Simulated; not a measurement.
# Ni6Pr2, r2SCAN +U: a self-consistent calculation at fixed positions

Program: an electronic-structure code (development build), plane waves with its own PAW datasets. The cell is a known structure type with other elements put in, then strained and with its atoms displaced. It was generated, and needn't be a real material.

## Input

Lengths are in Å, energies in eV and positions fractional. Keys for the starting density, mixing and convergence are left out.

```yaml
crystal:
  lattice:
    - [5.530759, -0.082979, 0.055845]
    - [-0.06896, 4.579989, 0.026811]
    - [0.049599, 0.028654, 4.918207]
  atoms:
    - { symbol: Ni, position: [0.002247, 0.499761, 0.345706], spin: 2.0 }
    - { symbol: Ni, position: [0.509163, 0.009792, 0.646681], spin: 2.0 }
    - { symbol: Ni, position: [0.244841, 0.991284, 0.151182], spin: 2.0 }
    - { symbol: Ni, position: [0.736715, 0.988837, 0.155701], spin: 2.0 }
    - { symbol: Ni, position: [0.753365, 0.510315, 0.839696], spin: 2.0 }
    - { symbol: Ni, position: [0.235673, 0.49513, 0.840312], spin: 2.0 }
    - { symbol: Pr, position: [0.002943, 0.985404, 0.655659], spin: 2.0 }
    - { symbol: Pr, position: [0.496293, 0.512458, 0.335307], spin: 2.0 }
kpoints:
  mp_grid: { grid: [3, 4, 4], shift: [0.5, 0.5, 0.5] }
magnetization:
  spin_polarized: true
  magnetic_field: -128.36
scf:
  occupations: { method: fermi_dirac }
hamiltonian:
  pseudopotentials: { kind: paw }
  xc: r2scan
  hubbard:
    projectors: all-electron-ortho-atomic
    sites:
      - { species: Ni, l: d, u_eff: 6.07 }
      - { species: Pr, l: f, u_eff: 6.64 }
basis:
  ecutwfc: 500
```

## Result

- Free energy: -48954.9715 eV per cell, -6119.3714 eV per atom (its zero depends on the PAW datasets)
- Energy extrapolated to zero smearing: -48954.9355 eV per cell
- Valence electrons: 134
- k-points at the start of the run: 24
- Spin: collinear
- Total spin moment of the cell: about -10.0 μB

Electrons near each atom are the smooth valence density's integral over a sphere (radii in Å: Ni 1.38, Pr 1.40). The spheres may overlap, only waves up to 11 Å⁻¹ are summed, and the values aren't ionic charges. The spin moments are the program's own, from other spheres that don't overlap.

| Atom | Electrons | Spin moment, μB |
|---|---|---|
| Ni 1 | 17.60 | -1.00 |
| Ni 2 | 17.57 | -0.99 |
| Ni 3 | 17.54 | -0.99 |
| Ni 4 | 17.54 | -0.99 |
| Ni 5 | 17.53 | -0.99 |
| Ni 6 | 17.54 | -0.99 |
| Pr 7 | 10.67 | -1.93 |
| Pr 8 | 10.65 | -1.93 |

Long-wave Fourier components of the smooth valence density, as its integral over the cell times exp(-iG·r), in electrons:

| h k l | d, Å | Re | Im |
|---|---|---|---|
| 1 0 0 | 5.528 | 1.01 | 0.31 |
| 0 0 1 | 4.917 | 6.84 | 0.01 |
| 0 1 0 | 4.578 | -0.06 | 3.01 |
| 1 0 1 | 3.712 | -0.08 | -10.4 |
| 1 0 -1 | 3.637 | 1.45 | 9.26 |
| 1 -1 0 | 3.579 | -16.2 | 0.11 |
| 1 1 0 | 3.475 | -19.4 | 1.87 |
| 0 1 1 | 3.371 | 1.81 | -12.4 |
| 0 1 -1 | 3.331 | -1.56 | 15.0 |
| 1 -1 1 | 2.899 | 11.3 | 0.14 |
| 1 -1 -1 | 2.889 | 8.31 | -0.74 |
| 1 1 1 | 2.868 | 6.61 | -2.78 |
| 1 1 -1 | 2.809 | 9.75 | -0.19 |
| 2 0 0 | 2.764 | -16.0 | -6.64 |

This state isn't known to be the ground state. An open f shell has many self-consistent states, and a run often ends in a higher one.
